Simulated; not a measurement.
# PdPtF6, LDA with spin-orbit coupling: a self-consistent calculation at fixed positions

Program: an electronic-structure code (development build), plane waves with its own PAW datasets. The cell matches entry 1538920 of the Crystallography Open Database, at 0.997 times its volume per atom.

## Input

Lengths are in Å, energies in eV and positions fractional. Keys for the starting density, mixing and convergence are left out.

```yaml
crystal:
  lattice:
    - [5.032912, 0.0, 0.0]
    - [-2.516456, 4.358634, 0.0]
    - [0.0, -2.905753, 4.767181]
  atoms:
    - { symbol: Pd, position: [0.0, 0.0, 0.0], spin: 1, spin_axis: [0.0, -0.52047, 0.85388] }
    - { symbol: Pt, position: [0.5, 0.0, 0.5] }
    - { symbol: F, position: [0.2743, 0.1651, 0.7361] }
    - { symbol: F, position: [0.571, 0.8453, 0.7361] }
    - { symbol: F, position: [0.8908, 0.4618, 0.7361] }
    - { symbol: F, position: [0.7257, 0.8349, 0.2639] }
    - { symbol: F, position: [0.429, 0.1547, 0.2639] }
    - { symbol: F, position: [0.1092, 0.5382, 0.2639] }
kpoints:
  mp_grid: { grid: [4, 5, 4], shift: [0.5, 0.0, 0.5] }
magnetization:
  noncollinear: true
  spin_orbit: true
scf:
  occupations: { method: cold, width: 0.0686 }
hamiltonian:
  pseudopotentials: { kind: paw_fr }
  xc: lda
basis:
  ecutwfc: 420
```

## Result

- Free energy: -23880.4232 eV per cell, -2985.0529 eV per atom (its zero depends on the PAW datasets)
- Energy extrapolated to zero smearing: -23880.4232 eV per cell
- Valence electrons: 78
- k-points at the start of the run: 40
- Spin: spinor wavefunctions
- Total spin moment of the cell: about (-1.4, -1.4, -0.1) μB

Electrons near each atom are the smooth valence density's integral over a sphere (radii in Å: Pd 1.40, Pt 1.40, F 0.96). The spheres may overlap, only waves up to 11 Å⁻¹ are summed, and the values aren't ionic charges. The spin moments are the program's own, under a smooth weight round each atom that overlaps its neighbours', so an atom can show some of a neighbour's spin and they needn't add up to the total.

| Atom | Electrons | Spin moment (x, y, z), μB |
|---|---|---|
| Pd 1 | 16.91 | -0.82, -0.89, -0.05 |
| Pt 2 | 17.78 | -0.12, -0.06, -0.01 |
| F 3 | 6.69 | -0.09, -0.08, 0.00 |
| F 4 | 6.69 | -0.09, -0.08, -0.01 |
| F 5 | 6.69 | -0.09, -0.08, 0.00 |
| F 6 | 6.69 | -0.09, -0.08, 0.00 |
| F 7 | 6.69 | -0.09, -0.08, -0.01 |
| F 8 | 6.69 | -0.09, -0.08, 0.00 |

Long-wave Fourier components of the smooth valence density, as its integral over the cell times exp(-iG·r), in electrons:

| h k l | d, Å | Re | Im |
|---|---|---|---|
| 0 0 1 | 4.767 | -2.75 | 0.00 |
| 0 1 -1 | 4.169 | -2.76 | 0.00 |
| 1 0 0 | 4.169 | -2.76 | 0.00 |
| 1 -1 0 | 4.169 | -2.76 | 0.00 |
| 0 1 0 | 3.722 | 26.7 | 0.00 |
| 1 0 -1 | 3.722 | 26.7 | 0.00 |
| 1 -1 1 | 3.722 | 26.7 | 0.00 |
| 1 0 1 | 2.764 | 20.0 | 0.00 |
| 1 -1 -1 | 2.764 | 20.0 | 0.00 |
| 0 1 -2 | 2.764 | 20.0 | 0.00 |
| 1 1 -1 | 2.517 | 4.64 | 0.00 |
| 1 -2 1 | 2.517 | 4.64 | 0.00 |
| 2 -1 0 | 2.517 | 4.64 | 0.00 |
| 0 1 1 | 2.391 | 3.52 | 0.00 |

This state isn't known to be the ground state.
